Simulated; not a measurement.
# Ni5Ce, PBE: a self-consistent calculation at fixed positions

Program: an electronic-structure code (development build), plane waves with its own PAW datasets. The cell matches entry 1525104 of the Crystallography Open Database, at 1.002 times its volume per atom.

## Input

Lengths are in Å, energies in eV and positions fractional. Keys for the starting density, mixing and convergence are left out.

```yaml
crystal:
  lattice:
    - [4.86353422, 0.0, 0.0]
    - [-2.43176711, 4.21194072, 0.0]
    - [0.0, 0.0, 3.99890591]
  atoms:
    - { symbol: Ni, position: [0.5, 0.0, 0.5] }
    - { symbol: Ni, position: [0.5, 0.5, 0.5] }
    - { symbol: Ni, position: [0.0, 0.5, 0.5] }
    - { symbol: Ce, position: [0.0, 0.0, 0.0] }
    - { symbol: Ni, position: [0.3333, 0.6667, 0.0] }
    - { symbol: Ni, position: [0.6666, 0.3333, 0.0] }
kpoints:
  mp_grid: { grid: [4, 4, 5], shift: [0.0, 0.0, 0.0] }
magnetization:
  spin_polarized: true
scf:
  occupations: { method: fermi_dirac }
hamiltonian:
  pseudopotentials: { kind: paw }
  xc: pbe
basis:
  ecutwfc: 420
```

## Result

- Free energy: -35776.3806 eV per cell, -5962.7301 eV per atom (its zero depends on the PAW datasets)
- Energy extrapolated to zero smearing: -35776.2564 eV per cell
- Valence electrons: 102
- k-points at the start of the run: 21
- Spin: collinear, with every site's spin moment under 0.01 μB

Electrons near each atom are the smooth valence density's integral over a sphere (radii in Å: Ni 1.38, Ce 1.40). The spheres may overlap, only waves up to 11 Å⁻¹ are summed, and the values aren't ionic charges.

| Atom | Electrons |
|---|---|
| Ni 1 | 17.95 |
| Ni 2 | 17.95 |
| Ni 3 | 17.95 |
| Ce 4 | 9.45 |
| Ni 5 | 17.96 |
| Ni 6 | 17.96 |

Long-wave Fourier components of the smooth valence density, as its integral over the cell times exp(-iG·r), in electrons:

| h k l | d, Å | Re | Im |
|---|---|---|---|
| 1 0 0 | 4.212 | -23.8 | 0.00 |
| 1 -1 0 | 4.212 | -23.8 | 0.00 |
| 0 1 0 | 4.212 | -23.8 | 0.00 |
| 0 0 1 | 3.999 | -8.41 | 0.00 |
| 1 0 1 | 2.900 | 4.28 | 0.00 |
| 1 0 -1 | 2.900 | 4.28 | 0.00 |
| 1 -1 1 | 2.900 | 4.28 | 0.00 |
| 1 -1 -1 | 2.900 | 4.28 | 0.00 |
| 0 1 1 | 2.900 | 4.29 | 0.00 |
| 0 1 -1 | 2.900 | 4.29 | 0.00 |
| 2 -1 0 | 2.432 | 14.9 | 0.02 |
| 1 1 0 | 2.432 | 14.9 | 0.01 |
| 1 -2 0 | 2.432 | 14.9 | 0.01 |
| 2 0 0 | 2.106 | 23.5 | -0.01 |

This state isn't known to be the ground state. An open f shell has many self-consistent states, and a run often ends in a higher one.
